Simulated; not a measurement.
# Al2Mg2, PBE: a self-consistent calculation at fixed positions

Program: an electronic-structure code (development build), plane waves with its own PAW datasets. The cell is a known structure type with other elements put in, then strained and with its atoms displaced. It was generated, and needn't be a real material.

## Input

Lengths are in Å, energies in eV and positions fractional. Keys for the starting density, mixing and convergence are left out.

```yaml
crystal:
  lattice:
    - [0.021652, 3.266303, 3.303212]
    - [3.269277, 0.005931, 3.318933]
    - [3.253219, 3.265966, 0.021988]
  atoms:
    - { symbol: Al, position: [0.037745, 0.970407, 0.974974] }
    - { symbol: Al, position: [0.247179, 0.194327, 0.303836] }
    - { symbol: Mg, position: [0.535009, 0.484931, 0.526533] }
    - { symbol: Mg, position: [0.718583, 0.743199, 0.786089] }
kpoints:
  mp_grid: { grid: [5, 5, 5], shift: [0.5, 0.5, 0.0] }
magnetization:
  spin_polarized: false
scf:
  occupations: { method: fermi_dirac }
  lower_state_search: "off"
hamiltonian:
  pseudopotentials: { kind: paw }
  xc: pbe
basis:
  ecutwfc: 420
```

## Result

- Free energy: -4921.7620 eV per cell, -1230.4405 eV per atom (its zero depends on the PAW datasets)
- Energy extrapolated to zero smearing: -4921.7397 eV per cell
- Valence electrons: 26
- k-points at the start of the run: 63
- Spin: not polarised

Electrons near each atom are the smooth valence density's integral over a sphere (radii in Å: Al 1.40, Mg 1.40). The spheres may overlap, only waves up to 11 Å⁻¹ are summed, and the values aren't ionic charges.

| Atom | Electrons |
|---|---|
| Al 1 | 2.11 |
| Al 2 | 2.12 |
| Mg 3 | 9.14 |
| Mg 4 | 9.14 |

Long-wave Fourier components of the smooth valence density, as its integral over the cell times exp(-iG·r), in electrons:

| h k l | d, Å | Re | Im |
|---|---|---|---|
| 1 1 1 | 3.796 | -6.34 | -4.35 |
| 0 1 0 | 3.787 | -6.67 | 6.27 |
| 1 0 0 | 3.763 | -8.11 | 8.03 |
| 0 0 1 | 3.762 | -5.26 | 8.10 |
| 1 1 0 | 3.300 | 0.21 | -3.05 |
| 1 0 1 | 3.263 | -0.51 | -2.40 |
| 0 1 1 | 3.250 | 0.06 | 1.08 |
| 1 2 1 | 2.329 | 12.4 | -0.87 |
| 2 1 1 | 2.322 | 11.5 | -1.76 |
| 0 1 -1 | 2.318 | 12.0 | 3.26 |
| 1 1 2 | 2.305 | 11.6 | -4.06 |
| 1 0 -1 | 2.302 | 11.8 | 2.22 |
| 1 -1 0 | 2.301 | 12.0 | -0.94 |
| 2 2 1 | 1.993 | -6.85 | 7.97 |

This state isn't known to be the ground state.
